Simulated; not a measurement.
# Os2H4, r2SCAN: a self-consistent calculation at fixed positions

Program: an electronic-structure code (development build), plane waves with its own PAW datasets. The cell is a known structure type with other elements put in, then strained and with its atoms displaced. It was generated, and needn't be a real material.

## Input

Lengths are in Å, energies in eV and positions fractional. Keys for the starting density, mixing and convergence are left out.

```yaml
crystal:
  lattice:
    - [4.432593, 0.066868, -0.168198]
    - [0.066868, 4.39051, 0.044711]
    - [-0.111369, 0.029605, 3.005881]
  atoms:
    - { symbol: Os, position: [0.990807, 0.07801, 0.012427] }
    - { symbol: Os, position: [0.553926, 0.470401, 0.581918] }
    - { symbol: H, position: [0.354627, 0.241943, 0.034407] }
    - { symbol: H, position: [0.150835, 0.809487, 0.491915] }
    - { symbol: H, position: [0.630029, 0.69685, 0.066739] }
    - { symbol: H, position: [0.827712, 0.21659, 0.557352] }
kpoints:
  mp_grid: { grid: [4, 4, 6], shift: [0.5, 0.5, 0.5] }
magnetization:
  spin_polarized: false
scf:
  occupations: { method: cold, width: 0.1245 }
  lower_state_search: "off"
hamiltonian:
  pseudopotentials: { kind: paw }
  xc: r2scan
basis:
  ecutwfc: 500
```

## Result

- Free energy: -22852.9778 eV per cell, -3808.8296 eV per atom (its zero depends on the PAW datasets)
- Energy extrapolated to zero smearing: -22852.9775 eV per cell
- Valence electrons: 36
- k-points at the start of the run: 48
- Spin: not polarised

Electrons near each atom are the smooth valence density's integral over a sphere (radii in Å: Os 1.40, H 0.66). The spheres may overlap, only waves up to 11 Å⁻¹ are summed, and the values aren't ionic charges.

| Atom | Electrons |
|---|---|
| Os 1 | 14.73 |
| Os 2 | 14.72 |
| H 3 | 0.68 |
| H 4 | 0.61 |
| H 5 | 0.67 |
| H 6 | 0.90 |

Long-wave Fourier components of the smooth valence density, as its integral over the cell times exp(-iG·r), in electrons:

| h k l | d, Å | Re | Im |
|---|---|---|---|
| 1 0 0 | 4.422 | 0.50 | 4.74 |
| 0 1 0 | 4.388 | -0.99 | -8.00 |
| 1 1 0 | 3.165 | 18.4 | -5.73 |
| 1 -1 0 | 3.067 | 16.0 | -0.15 |
| 0 0 1 | 2.999 | 1.13 | 3.62 |
| 1 0 -1 | 2.574 | 13.9 | 1.92 |
| 0 1 1 | 2.502 | 12.9 | -6.23 |
| 0 1 -1 | 2.451 | 11.0 | 1.59 |
| 1 0 1 | 2.399 | 10.1 | -5.20 |
| 1 -1 -1 | 2.220 | 0.32 | 4.06 |
| 1 1 -1 | 2.220 | -1.38 | -4.77 |
| 2 0 0 | 2.211 | 10.3 | -3.24 |
| 0 2 0 | 2.194 | 7.29 | -3.03 |
| 1 1 1 | 2.136 | -0.89 | 0.92 |

This state isn't known to be the ground state.
